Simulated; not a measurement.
# O4Na2Mn2, PBE +U: a self-consistent calculation at fixed positions

Program: an electronic-structure code (development build), plane waves with its own PAW datasets. The cell is strained, with displaced atoms. It was generated, and needn't be a real material.

## Input

Lengths are in Å, energies in eV and positions fractional. Keys for the starting density, mixing and convergence are left out.

```yaml
crystal:
  lattice:
    - [2.916632, -0.003144, -0.01562]
    - [-0.006971, 6.133705, 0.044086]
    - [-0.026143, 0.033284, 4.785134]
  atoms:
    - { symbol: O, position: [0.228519, 0.169031, 0.73244] }
    - { symbol: O, position: [0.761261, 0.824375, 0.257367] }
    - { symbol: Na, position: [0.234439, 0.127183, 0.251072] }
    - { symbol: Na, position: [0.731894, 0.874001, 0.75089] }
    - { symbol: O, position: [0.22896, 0.573199, 0.767585] }
    - { symbol: O, position: [0.755396, 0.414414, 0.259158] }
    - { symbol: Mn, position: [0.241134, 0.628787, 0.235565], spin: 4.5 }
    - { symbol: Mn, position: [0.744949, 0.362344, 0.764325], spin: -4.5 }
kpoints:
  mp_grid: { grid: [6, 3, 4], shift: [0.0, 0.0, 0.5] }
magnetization:
  spin_polarized: true
scf:
  occupations: { method: cold, width: 0.0383 }
hamiltonian:
  pseudopotentials: { kind: paw }
  xc: pbe
  hubbard:
    projectors: all-electron-ortho-atomic
    sites: [{ species: Mn, l: d, u: 5.17, j: 0.83 }]
basis:
  ecutwfc: 420
```

## Result

- Free energy: -13040.1432 eV per cell, -1630.0179 eV per atom (its zero depends on the PAW datasets)
- Energy extrapolated to zero smearing: -13040.1432 eV per cell
- Valence electrons: 72
- k-points at the start of the run: 36
- Spin: collinear
- Total spin moment of the cell: about 0.0 μB

Electrons near each atom are the smooth valence density's integral over a sphere (radii in Å: O 0.95, Na 1.40, Mn 1.40). The spheres may overlap, only waves up to 11 Å⁻¹ are summed, and the values aren't ionic charges. The spin moments are the program's own, from other spheres that don't overlap.

| Atom | Electrons | Spin moment, μB |
|---|---|---|
| O 1 | 5.77 | -0.01 |
| O 2 | 5.76 | 0.01 |
| Na 3 | 8.59 | 0.00 |
| Na 4 | 8.55 | 0.00 |
| O 5 | 5.73 | 0.08 |
| O 6 | 5.72 | -0.08 |
| Mn 7 | 15.06 | 3.20 |
| Mn 8 | 15.10 | -3.20 |

Long-wave Fourier components of the smooth valence density, as the integral over the cell of the density times exp(-iG·r), in electrons:

| h k l | d, Å | Re | Im |
|---|---|---|---|
| 0 1 0 | 6.133 | -11.1 | -0.82 |
| 0 0 1 | 4.785 | 1.66 | -0.06 |
| 0 1 1 | 3.799 | 8.71 | 1.24 |
| 0 1 -1 | 3.747 | -12.7 | 0.20 |
| 0 2 0 | 3.067 | -2.61 | 0.05 |
| 1 0 0 | 2.917 | 1.82 | 0.06 |
| 1 -1 0 | 2.636 | -2.09 | 0.79 |
| 1 1 0 | 2.632 | 1.22 | -0.01 |
| 0 2 1 | 2.599 | -17.1 | -0.39 |
| 0 2 -1 | 2.565 | 17.7 | -0.14 |
| 1 0 -1 | 2.502 | 14.6 | 1.12 |
| 1 0 1 | 2.478 | -14.6 | -1.78 |
| 0 0 2 | 2.392 | -44.0 | 0.92 |
| 1 -1 -1 | 2.324 | -1.54 | 1.40 |

This state isn't known to be the ground state.
